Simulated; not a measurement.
# Cd2Ge2Li4Se8, a composed functional: a self-consistent calculation at fixed positions

Program: an electronic-structure code (development build), plane waves with its own PAW datasets. The cell is a known structure type with other elements put in, at an estimated volume. It was generated, and needn't be a real material.

## Input

Lengths are in Å, energies in eV and positions fractional. Keys for the starting density, mixing and convergence are left out.

```yaml
crystal:
  lattice:
    - [8.07928, 0.0, 0.0]
    - [0.0, 7.152461, 0.0]
    - [0.0, 0.0, 6.650208]
  atoms:
    - { symbol: Cd, position: [0.0, 0.85255, 0.37172] }
    - { symbol: Cd, position: [0.5, 0.14745, 0.87172] }
    - { symbol: Ge, position: [0.5, 0.82613, 0.37507] }
    - { symbol: Ge, position: [0.0, 0.17387, 0.87507] }
    - { symbol: Li, position: [0.7546, 0.6689, 0.877] }
    - { symbol: Li, position: [0.7454, 0.3311, 0.377] }
    - { symbol: Li, position: [0.2454, 0.6689, 0.877] }
    - { symbol: Li, position: [0.2546, 0.3311, 0.377] }
    - { symbol: Se, position: [0.0, 0.86589, 0.77174] }
    - { symbol: Se, position: [0.5, 0.13411, 0.27174] }
    - { symbol: Se, position: [0.72929, 0.66872, 0.25376] }
    - { symbol: Se, position: [0.77071, 0.33128, 0.75376] }
    - { symbol: Se, position: [0.27071, 0.66872, 0.25376] }
    - { symbol: Se, position: [0.22929, 0.33128, 0.75376] }
    - { symbol: Se, position: [0.5, 0.80719, 0.72108] }
    - { symbol: Se, position: [0.0, 0.19281, 0.22108] }
kpoints:
  mp_grid: { grid: [3, 3, 3], shift: [0.0, 0.0, 0.0] }
magnetization:
  spin_polarized: false
scf:
  occupations: { method: methfessel_paxton, width: 0.2204 }
  lower_state_search: "off"
hamiltonian:
  pseudopotentials: { kind: paw }
  xc:
    exchange: { pbe: { weight: 1.0, kappa: 0.801, mu: 0.1927 } }
    correlation: pbesol
total_charge: 1
basis:
  ecutwfc: 420
```

## Result

- Free energy: -69587.9555 eV per cell, -4349.2472 eV per atom (its zero depends on the PAW datasets)
- Energy extrapolated to zero smearing: -69587.9566 eV per cell
- Valence electrons: 207
- k-points at the start of the run: 8
- Spin: not polarised

Electrons near each atom are the smooth valence density's integral over a sphere (radii in Å: Cd 1.40, Ge 1.40, Li 1.40, Se 1.40). The spheres may overlap, only waves up to 11 Å⁻¹ are summed, and the values aren't ionic charges.

| Atom | Electrons |
|---|---|
| Cd 1 | 18.70 |
| Cd 2 | 18.70 |
| Ge 3 | 13.27 |
| Ge 4 | 13.27 |
| Li 5 | 2.80 |
| Li 6 | 2.80 |
| Li 7 | 2.80 |
| Li 8 | 2.80 |
| Se 9 | 15.08 |
| Se 10 | 15.08 |
| Se 11 | 15.08 |
| Se 12 | 15.08 |
| Se 13 | 15.08 |
| Se 14 | 15.08 |
| Se 15 | 15.09 |
| Se 16 | 15.09 |

Long-wave Fourier components of the smooth valence density, as its integral over the cell times exp(-iG·r), in electrons:

| h k l | d, Å | Re | Im |
|---|---|---|---|
| 0 1 0 | 7.152 | 29.9 | 0.00 |
| 1 1 0 | 5.355 | 0.00 | -5.15 |
| 1 -1 0 | 5.355 | 0.00 | 5.15 |
| 1 0 1 | 5.135 | 2.28 | -0.27 |
| 1 0 -1 | 5.135 | 2.28 | 0.27 |
| 0 1 1 | 4.870 | 30.7 | -30.5 |
| 0 1 -1 | 4.870 | -30.7 | -30.5 |
| 1 1 1 | 4.171 | -2.14 | -1.88 |
| 1 1 -1 | 4.171 | -2.14 | 1.88 |
| 1 -1 1 | 4.171 | -2.14 | -1.88 |
| 1 -1 -1 | 4.171 | -2.14 | 1.88 |
| 2 0 0 | 4.040 | 46.2 | 0.00 |
| 0 2 0 | 3.576 | -70.7 | 0.00 |
| 2 1 0 | 3.517 | 78.1 | 0.00 |

This state isn't known to be the ground state.
